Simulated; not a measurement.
# Ca2S2O8, r2SCAN: a self-consistent calculation at fixed positions

Program: an electronic-structure code (development build), plane waves with its own PAW datasets. The cell is a slab in vacuum. It was generated, and needn't be a real material.

## Input

Lengths are in Å, energies in eV and positions fractional. Keys for the starting density, mixing and convergence are left out.

```yaml
crystal:
  lattice:
    - [7.185941, 0.0, 0.0]
    - [0.000679, -4.809877, 0.0]
    - [0.0, 0.0, 20.43052979]
  atoms:
    - { symbol: Ca, position: [0.73299, 0.334911, 0.47251129] }
    - { symbol: Ca, position: [0.250043, 0.560762, 0.53833719] }
    - { symbol: S, position: [0.233979, 0.146947, 0.41824439] }
    - { symbol: S, position: [0.741136, 0.750385, 0.57756986] }
    - { symbol: O, position: [0.268954, 0.791684, 0.43207964] }
    - { symbol: O, position: [0.251013, 0.087815, 0.58395597] }
    - { symbol: O, position: [0.750685, 0.777209, 0.41604403] }
    - { symbol: O, position: [0.753094, 0.052474, 0.57668387] }
    - { symbol: O, position: [0.398651, 0.261434, 0.45477719] }
    - { symbol: O, position: [0.086161, 0.269061, 0.4618438] }
    - { symbol: O, position: [0.575872, 0.610186, 0.54963697] }
    - { symbol: O, position: [0.916094, 0.64424, 0.54284303] }
kpoints:
  mp_grid: { grid: [3, 4, 1], shift: [0.5, 0.0, 0.0] }
magnetization:
  spin_polarized: false
scf:
  occupations: { method: fermi_dirac }
  lower_state_search: "off"
hamiltonian:
  pseudopotentials: { kind: paw }
  xc: r2scan
efield:
  axis: 3
  dipole_correction: true
  amplitude: 0.18
basis:
  ecutwfc: 500
```

## Result

- Free energy: -9996.7303 eV per cell, -833.0609 eV per atom (its zero depends on the PAW datasets)
- Energy extrapolated to zero smearing: -9996.4816 eV per cell
- Valence electrons: 80
- k-points at the start of the run: 7
- Spin: not polarised

Electrons near each atom are the smooth valence density's integral over a sphere (radii in Å: Ca 1.40, S 1.32, O 0.95). The spheres may overlap, only waves up to 11 Å⁻¹ are summed, and the values aren't ionic charges.

| Atom | Electrons |
|---|---|
| Ca 1 | 8.37 |
| Ca 2 | 8.39 |
| S 3 | 7.57 |
| S 4 | 8.64 |
| O 5 | 5.57 |
| O 6 | 5.30 |
| O 7 | 5.29 |
| O 8 | 5.91 |
| O 9 | 5.91 |
| O 10 | 5.89 |
| O 11 | 5.94 |
| O 12 | 5.85 |

Long-wave Fourier components of the smooth valence density, as the integral over the cell of the density times exp(-iG·r), in electrons:

| h k l | d, Å | Re | Im |
|---|---|---|---|
| 0 0 1 | 20.430 | -73.4 | 1.06 |
| 0 0 2 | 10.215 | 55.7 | -1.84 |
| 1 0 0 | 7.186 | -1.09 | -0.97 |
| 0 0 3 | 6.810 | -32.0 | 2.13 |
| 1 0 1 | 6.779 | -2.65 | 0.93 |
| 1 0 -1 | 6.779 | 4.53 | 0.94 |
| 1 0 2 | 5.877 | 5.69 | -0.88 |
| 1 0 -2 | 5.877 | -6.71 | -0.77 |
| 0 0 4 | 5.108 | 8.25 | -1.81 |
| 1 0 3 | 4.943 | -7.39 | 0.82 |
| 1 0 -3 | 4.943 | 7.12 | 0.42 |
| 0 1 0 | 4.810 | -4.69 | 0.10 |
| 0 1 1 | 4.682 | 3.02 | 0.17 |
| 0 1 -1 | 4.682 | 8.61 | 0.81 |

This state isn't known to be the ground state.
